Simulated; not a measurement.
# NiBaF6, PBE with spin-orbit coupling: a self-consistent calculation at fixed positions

Program: an electronic-structure code (development build), plane waves with its own PAW datasets. The cell is a known structure type with other elements put in, at an estimated volume. It was generated, and needn't be a real material.

## Input

Lengths are in Å, energies in eV and positions fractional. Keys for the starting density, mixing and convergence are left out.

```yaml
crystal:
  lattice:
    - [4.72708584, 0.0, 0.0]
    - [-0.65543319, 4.68142694, 0.0]
    - [-0.65543319, -0.75358681, 4.62037282]
  atoms:
    - { symbol: Ni, position: [0.0, 0.0, 0.0], spin: 2, spin_axis: [-0.13865, -0.15942, 0.97743] }
    - { symbol: Ba, position: [0.5, 0.5, 0.5] }
    - { symbol: F, position: [0.746, 0.746, 0.085] }
    - { symbol: F, position: [0.085, 0.746, 0.746] }
    - { symbol: F, position: [0.746, 0.085, 0.746] }
    - { symbol: F, position: [0.254, 0.254, 0.915] }
    - { symbol: F, position: [0.254, 0.915, 0.254] }
    - { symbol: F, position: [0.915, 0.254, 0.254] }
kpoints:
  mp_grid: { grid: [4, 4, 4], shift: [0.0, 0.0, 0.0] }
magnetization:
  noncollinear: true
  spin_orbit: true
scf:
  occupations: { method: fermi_dirac }
hamiltonian:
  pseudopotentials: { kind: paw_fr }
  xc: pbe
basis:
  ecutwfc: 420
```

## Result

- Free energy: -16646.8417 eV per cell, -2080.8552 eV per atom (its zero depends on the PAW datasets)
- Energy extrapolated to zero smearing: -16646.8417 eV per cell
- Valence electrons: 70
- k-points at the start of the run: 36
- Spin: spinor wavefunctions, with every site's spin moment under 0.01 μB

Electrons near each atom are the smooth valence density's integral over a sphere (radii in Å: Ni 1.38, Ba 1.40, F 0.96). The spheres may overlap, only waves up to 11 Å⁻¹ are summed, and the values aren't ionic charges.

| Atom | Electrons |
|---|---|
| Ni 1 | 21.27 |
| Ba 2 | 7.34 |
| F 3 | 6.76 |
| F 4 | 6.76 |
| F 5 | 6.76 |
| F 6 | 6.76 |
| F 7 | 6.76 |
| F 8 | 6.76 |

Long-wave Fourier components of the smooth valence density, as its integral over the cell times exp(-iG·r), in electrons:

| h k l | d, Å | Re | Im |
|---|---|---|---|
| 0 1 0 | 4.620 | 19.7 | 0.00 |
| 1 0 0 | 4.620 | 19.7 | 0.00 |
| 0 0 1 | 4.620 | 19.7 | 0.00 |
| 1 -1 0 | 3.567 | 18.0 | 0.00 |
| 1 0 -1 | 3.567 | 18.0 | 0.00 |
| 0 1 -1 | 3.567 | 18.0 | 0.00 |
| 0 1 1 | 3.032 | 16.5 | 0.00 |
| 1 1 0 | 3.032 | 16.5 | 0.00 |
| 1 0 1 | 3.032 | 16.5 | 0.00 |
| 1 -1 -1 | 2.823 | 19.0 | 0.00 |
| 1 1 -1 | 2.823 | 19.0 | 0.00 |
| 1 -1 1 | 2.823 | 19.0 | 0.00 |
| 1 1 1 | 2.320 | -14.8 | 0.00 |
| 0 2 0 | 2.310 | -0.61 | 0.00 |

This state isn't known to be the ground state.
